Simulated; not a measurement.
# Se2CrK, HSE06: a self-consistent calculation at fixed positions

Program: an electronic-structure code (development build), plane waves with its own PAW datasets. The cell is strained, with displaced atoms. It was generated, and needn't be a real material.

## Input

Lengths are in Å, energies in eV and positions fractional. Keys for the starting density, mixing and convergence are left out.

```yaml
crystal:
  lattice:
    - [-0.025661, 3.844191, 0.042944]
    - [3.266364, -1.944321, -0.04623]
    - [-1.040193, 1.84598, -7.454973]
  atoms:
    - { symbol: Se, position: [0.791995, 0.726335, 0.175403], spin: 0.0 }
    - { symbol: Se, position: [0.212838, 0.24326, 0.818366], spin: 0.0 }
    - { symbol: Cr, position: [0.50506, 0.015341, 0.998382], spin: 3.0 }
    - { symbol: K, position: [0.005166, 0.503679, 0.491498], spin: 0.0 }
kpoints:
  mp_grid: { grid: [6, 6, 3], shift: [0, 0, 0] }
magnetization:
  spin_polarized: true
scf:
  occupations: { method: fermi_dirac, width: 0.1066 }
hamiltonian:
  pseudopotentials: { kind: paw }
  xc: hse06
basis:
  ecutwfc: 420
```

## Result

- Free energy: -15860.6309 eV per cell, -3965.1577 eV per atom (its zero depends on the PAW datasets)
- Energy extrapolated to zero smearing: -15860.6308 eV per cell
- Valence electrons: 55
- k-points at the start of the run: 56
- Spin: collinear
- Total spin moment of the cell: about 3.0 μB

Electrons near each atom are the smooth valence density's integral over a sphere (radii in Å: Se 1.40, Cr 1.40, K 1.40). The spheres may overlap, only waves up to 11 Å⁻¹ are summed, and the values aren't ionic charges. The spin moments are the program's own, from other spheres that don't overlap.

| Atom | Electrons | Spin moment, μB |
|---|---|---|
| Se 1 | 15.17 | -0.12 |
| Se 2 | 15.16 | -0.12 |
| Cr 3 | 13.17 | 3.02 |
| K 4 | 7.86 | -0.01 |

Long-wave Fourier components of the smooth valence density, as its integral over the cell times exp(-iG·r), in electrons:

| h k l | d, Å | Re | Im |
|---|---|---|---|
| 0 0 1 | 7.483 | 18.0 | -0.03 |
| 0 0 2 | 3.741 | 0.89 | 0.24 |
| 1 -1 1 | 3.280 | -1.00 | -0.80 |
| 1 0 0 | 3.260 | 1.30 | 0.05 |
| 0 1 0 | 3.226 | 3.10 | -0.92 |
| 1 -1 0 | 3.215 | 6.65 | -3.00 |
| 1 0 1 | 3.147 | 7.26 | 0.19 |
| 0 1 -1 | 3.112 | -5.93 | -3.00 |
| 1 0 -1 | 2.852 | -30.0 | 1.35 |
| 0 1 1 | 2.833 | 32.0 | 1.48 |
| 1 -1 2 | 2.830 | -31.0 | 0.01 |
| 1 -1 -1 | 2.709 | 9.61 | -2.58 |
| 1 0 2 | 2.639 | 7.92 | 0.71 |
| 0 1 -2 | 2.616 | -10.7 | -1.28 |

This state isn't known to be the ground state.
